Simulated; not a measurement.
# Te4Cd4, PBE: a self-consistent calculation at fixed positions

Program: an electronic-structure code (development build), plane waves with its own PAW datasets. The cell is disordered. It was generated, and needn't be a real material.

## Input

Lengths are in Å, energies in eV and positions fractional. Keys for the starting density, mixing and convergence are left out.

```yaml
crystal:
  lattice:
    - [6.261875, -0.142242, 0.165831]
    - [0.990639, 7.18742, 1.551878]
    - [0.537057, -0.133009, 5.816718]
  atoms:
    - { symbol: Te, position: [0.111309, 0.147222, 0.811091] }
    - { symbol: Te, position: [0.312991, 0.097576, 0.305132] }
    - { symbol: Te, position: [0.288406, 0.752582, 0.077542] }
    - { symbol: Te, position: [0.985028, 0.441911, 0.130789] }
    - { symbol: Cd, position: [0.088413, 0.699888, 0.616595] }
    - { symbol: Cd, position: [0.768641, 0.856262, 0.03546] }
    - { symbol: Cd, position: [0.553202, 0.394887, 0.905215] }
    - { symbol: Cd, position: [0.790933, 0.08649, 0.449823] }
kpoints:
  mp_grid: { grid: [3, 3, 3], shift: [0.0, 0.5, 0.5] }
magnetization:
  spin_polarized: false
scf:
  occupations: { method: fermi_dirac }
  lower_state_search: "off"
hamiltonian:
  pseudopotentials: { kind: paw }
  xc: pbe
basis:
  ecutwfc: 420
```

## Result

- Free energy: -60935.7504 eV per cell, -7616.9688 eV per atom (its zero depends on the PAW datasets)
- Energy extrapolated to zero smearing: -60935.6616 eV per cell
- Valence electrons: 144
- k-points at the start of the run: 14
- Spin: not polarised

Electrons near each atom are the smooth valence density's integral over a sphere (radii in Å: Te 1.40, Cd 1.40). The spheres may overlap, only waves up to 11 Å⁻¹ are summed, and the values aren't ionic charges.

| Atom | Electrons |
|---|---|
| Te 1 | 13.96 |
| Te 2 | 13.98 |
| Te 3 | 13.99 |
| Te 4 | 13.98 |
| Cd 5 | 18.58 |
| Cd 6 | 18.58 |
| Cd 7 | 18.56 |
| Cd 8 | 18.58 |

Long-wave Fourier components of the smooth valence density, as its integral over the cell times exp(-iG·r), in electrons:

| h k l | d, Å | Re | Im |
|---|---|---|---|
| 0 1 0 | 7.238 | 14.1 | 0.70 |
| 1 0 0 | 6.193 | 20.6 | -2.16 |
| 0 0 1 | 5.699 | 23.4 | -4.04 |
| 0 1 1 | 4.951 | -18.9 | -4.31 |
| 1 1 0 | 4.946 | 9.67 | 17.2 |
| 1 -1 0 | 4.497 | -3.38 | -3.24 |
| 1 0 1 | 4.415 | -11.2 | 7.35 |
| 1 1 1 | 4.187 | -13.7 | 5.82 |
| 0 1 -1 | 4.119 | -18.3 | 18.2 |
| 1 0 -1 | 4.002 | -17.3 | -1.33 |
| 0 2 0 | 3.619 | -7.03 | -5.95 |
| 1 -1 -1 | 3.610 | 7.72 | -16.2 |
| 1 -1 1 | 3.455 | 28.8 | 14.2 |
| 1 1 -1 | 3.404 | 1.03 | -32.5 |

This state isn't known to be the ground state.
